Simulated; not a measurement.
# OPa, PBEsol: a self-consistent calculation at fixed positions

Program: an electronic-structure code (development build), plane waves with its own PAW datasets. The cell matches entry 1537781 of the Crystallography Open Database, at 1.026 times its volume per atom.

## Input

Lengths are in Å, energies in eV and positions fractional. Keys for the starting density, mixing and convergence are left out.

```yaml
crystal:
  lattice:
    - [0.0, 2.482559, 2.482559]
    - [2.482559, 0.0, 2.482559]
    - [2.482559, 2.482559, 0.0]
  atoms:
    - { symbol: O, position: [0.0, 0.0, 0.0] }
    - { symbol: Pa, position: [0.5, 0.5, 0.5] }
kpoints:
  mp_grid: { grid: [6, 6, 6], shift: [0.0, 0.0, 0.0] }
magnetization:
  spin_polarized: false
scf:
  occupations: { method: fermi_dirac }
  lower_state_search: "off"
hamiltonian:
  pseudopotentials: { kind: paw }
  xc: pbesol
basis:
  ecutwfc: 420
```

## Result

- Free energy: -14030.2500 eV per cell, -7015.1250 eV per atom (its zero depends on the PAW datasets)
- Energy extrapolated to zero smearing: -14030.1817 eV per cell
- Valence electrons: 19
- k-points at the start of the run: 16
- Spin: not polarised

Electrons near each atom are the smooth valence density's integral over a sphere (radii in Å: O 0.95, Pa 1.40). The spheres may overlap, only waves up to 11 Å⁻¹ are summed, and the values aren't ionic charges.

| Atom | Electrons |
|---|---|
| O 1 | 5.67 |
| Pa 2 | 9.91 |

Long-wave Fourier components of the smooth valence density, as its integral over the cell times exp(-iG·r), in electrons:

| h k l | d, Å | Re | Im |
|---|---|---|---|
| 0 0 1 | 2.867 | -0.10 | 0.00 |
| 0 1 0 | 2.867 | -0.10 | 0.00 |
| 1 0 0 | 2.867 | -0.10 | 0.00 |
| 1 1 1 | 2.867 | -0.10 | 0.00 |
| 0 1 1 | 2.483 | 6.94 | 0.00 |
| 1 0 1 | 2.483 | 6.94 | 0.00 |
| 1 1 0 | 2.483 | 6.94 | 0.00 |
| 1 1 2 | 1.755 | 3.39 | 0.00 |
| 1 -1 0 | 1.755 | 3.39 | 0.00 |
| 0 1 -1 | 1.755 | 3.39 | 0.00 |
| 1 0 -1 | 1.755 | 3.39 | 0.00 |
| 1 2 1 | 1.755 | 3.39 | 0.00 |
| 2 1 1 | 1.755 | 3.39 | 0.00 |
| 0 1 2 | 1.497 | 1.53 | 0.00 |

This state isn't known to be the ground state.
